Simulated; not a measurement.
# Ir4LiLuO12Ag6, PBE: a self-consistent calculation at fixed positions

Program: an electronic-structure code (development build), plane waves with its own PAW datasets. The cell is a crystal's, with a point defect. It was generated, and needn't be a real material.

## Input

Lengths are in Å, energies in eV and positions fractional. Keys for the starting density, mixing and convergence are left out.

```yaml
crystal:
  lattice:
    - [3.534015, 0.040891, 6.601877]
    - [2.772346, -4.725555, -0.082092]
    - [4.714351, 4.644988, -6.690084]
  atoms:
    - { symbol: Ir, position: [0.174278, 0.487795, 0.165455] }
    - { symbol: Ir, position: [0.668727, 0.004616, 0.672058] }
    - { symbol: Ir, position: [0.331413, 0.995828, 0.333426] }
    - { symbol: Ir, position: [0.842131, 0.497306, 0.828856] }
    - { symbol: Li, position: [0.014518, 0.014532, 0.014955] }
    - { symbol: Lu, position: [0.504825, 0.490175, 0.500654] }
    - { symbol: O, position: [0.297448, 0.117795, 0.106801] }
    - { symbol: O, position: [0.798909, 0.610737, 0.599493] }
    - { symbol: O, position: [0.205215, 0.398091, 0.395738] }
    - { symbol: O, position: [0.694396, 0.89143, 0.893841] }
    - { symbol: O, position: [0.444085, 0.641825, 0.284487] }
    - { symbol: O, position: [0.925462, 0.121545, 0.772236] }
    - { symbol: O, position: [0.399315, 0.885212, 0.554116] }
    - { symbol: O, position: [0.887617, 0.388485, 0.04227] }
    - { symbol: O, position: [0.048438, 0.888752, 0.220802] }
    - { symbol: O, position: [0.558669, 0.374545, 0.723137] }
    - { symbol: O, position: [0.1093, 0.624179, 0.952207] }
    - { symbol: O, position: [0.622278, 0.114069, 0.46258] }
    - { symbol: Ag, position: [0.16804, 0.987282, 0.66478] }
    - { symbol: Ag, position: [0.678124, 0.501523, 0.174851] }
    - { symbol: Ag, position: [0.324391, 0.494341, 0.834536] }
    - { symbol: Ag, position: [0.832803, 0.986082, 0.329814] }
    - { symbol: Ag, position: [0.012607, 0.484745, 0.498606] }
    - { symbol: Ag, position: [0.507375, 0.98639, 0.995361] }
kpoints:
  mp_grid: { grid: [3, 4, 2], shift: [0.0, 0.0, 0.5] }
magnetization:
  spin_polarized: false
scf:
  occupations: { method: cold, width: 0.0717 }
  lower_state_search: "off"
hamiltonian:
  pseudopotentials: { kind: paw }
  xc: pbe
basis:
  ecutwfc: 420
```

## Result

- Free energy: -115017.6063 eV per cell, -4792.4003 eV per atom (its zero depends on the PAW datasets)
- Energy extrapolated to zero smearing: -115017.6058 eV per cell
- Valence electrons: 282
- k-points at the start of the run: 12
- Spin: not polarised

Electrons near each atom are the smooth valence density's integral over a sphere (radii in Å: Ir 1.40, Li 1.40, Lu 1.40, O 0.95, Ag 1.40). The spheres may overlap, only waves up to 11 Å⁻¹ are summed, and the values aren't ionic charges.

| Atom | Electrons |
|---|---|
| Ir 1 | 15.79 |
| Ir 2 | 16.08 |
| Ir 3 | 15.90 |
| Ir 4 | 15.86 |
| Li 5 | 3.11 |
| Lu 6 | 23.38 |
| O 7 | 5.55 |
| O 8 | 5.60 |
| O 9 | 5.65 |
| O 10 | 5.58 |
| O 11 | 5.67 |
| O 12 | 5.61 |
| O 13 | 5.66 |
| O 14 | 5.56 |
| O 15 | 5.53 |
| O 16 | 5.64 |
| O 17 | 5.56 |
| O 18 | 5.68 |
| Ag 19 | 17.86 |
| Ag 20 | 17.86 |
| Ag 21 | 17.88 |
| Ag 22 | 17.91 |
| Ag 23 | 18.17 |
| Ag 24 | 18.17 |

Long-wave Fourier components of the smooth valence density, as its integral over the cell times exp(-iG·r), in electrons:

| h k l | d, Å | Re | Im |
|---|---|---|---|
| 0 0 1 | 8.644 | -21.6 | 0.63 |
| 1 0 0 | 6.798 | -18.3 | 0.67 |
| 1 0 -1 | 6.655 | 13.7 | 0.93 |
| 0 1 0 | 5.325 | -18.4 | -0.27 |
| 1 1 -1 | 4.737 | -17.8 | -1.31 |
| 0 1 -1 | 4.715 | -4.81 | 1.12 |
| 1 1 0 | 4.598 | -7.30 | 1.19 |
| 1 0 1 | 4.590 | -3.64 | -0.85 |
| 1 0 -2 | 4.459 | -19.0 | -1.57 |
| 0 1 1 | 4.372 | 1.81 | 1.98 |
| 0 0 2 | 4.322 | -2.17 | 0.49 |
| 1 -1 0 | 3.877 | -7.37 | 3.32 |
| 1 1 -2 | 3.818 | -5.64 | 2.54 |
| 1 -1 -1 | 3.750 | -17.0 | 8.20 |

This state isn't known to be the ground state.
